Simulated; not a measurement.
# CoCr, PBE with spin-orbit coupling: a self-consistent calculation at fixed positions

Program: an electronic-structure code (development build), plane waves with its own PAW datasets. The cell is a known structure type with other elements put in, at an estimated volume, with no exact symmetry. It was generated, and needn't be a real material.

## Input

Lengths are in Å, energies in eV and positions fractional. Keys for the starting density, mixing and convergence are left out.

```yaml
crystal:
  lattice:
    - [2.53816767, -0.0070427, 0.01547682]
    - [-0.06353515, 2.43894325, 0.00607117]
    - [0.03071318, 0.10418997, 3.51634173]
  atoms:
    - { symbol: Co, position: [0.996810149, 0.022750837, 0.011905032], spin: 2.67, spin_axis: [-0.37271, -0.92324, -0.09338] }
    - { symbol: Cr, position: [0.491179901, 0.51807359, 0.496733389], spin: 2.67, spin_axis: [0.56692, -0.48028, 0.66928] }
kpoints:
  mp_grid: { grid: [7, 7, 5], shift: [0.5, 0.5, 0.0] }
magnetization:
  noncollinear: true
  spin_orbit: true
scf:
  occupations: { method: fermi_dirac }
hamiltonian:
  pseudopotentials: { kind: paw_fr }
  xc: pbe
basis:
  ecutwfc: 420
```

## Result

The moments were held by a constraint that the input above leaves out: spin_locking {"lock_directions": true}.

- Free energy: -8504.1627 eV per cell, -4252.0813 eV per atom (its zero depends on the PAW datasets)
- Energy extrapolated to zero smearing: -8504.1263 eV per cell
- Valence electrons: 31
- k-points at the start of the run: 245
- Spin: spinor wavefunctions, with every site's spin moment under 0.01 μB

Electrons near each atom are the smooth valence density's integral over a sphere (radii in Å: Co 1.39, Cr 1.40). The spheres may overlap, only waves up to 11 Å⁻¹ are summed, and the values aren't ionic charges.

| Atom | Electrons |
|---|---|
| Co 1 | 17.30 |
| Cr 2 | 14.03 |

Long-wave Fourier components of the smooth valence density, as its integral over the cell times exp(-iG·r), in electrons:

| h k l | d, Å | Re | Im |
|---|---|---|---|
| 0 0 1 | 3.516 | 3.18 | -1.24 |
| 1 0 0 | 2.537 | 3.19 | -0.23 |
| 0 1 0 | 2.438 | 3.10 | -0.68 |
| 1 0 1 | 2.073 | 16.6 | -0.02 |
| 1 0 -1 | 2.042 | 16.3 | 1.15 |
| 0 1 1 | 2.034 | 16.0 | -2.70 |
| 0 1 -1 | 1.974 | 15.7 | -1.50 |
| 1 -1 0 | 1.784 | 14.0 | 2.34 |
| 0 0 2 | 1.758 | 13.9 | -1.03 |
| 1 1 0 | 1.732 | 13.7 | -1.33 |
| 1 -1 -1 | 1.599 | 2.55 | 1.07 |
| 1 -1 1 | 1.583 | 2.76 | -0.24 |
| 1 1 1 | 1.575 | 2.55 | -1.29 |
| 1 1 -1 | 1.534 | 2.66 | 0.01 |
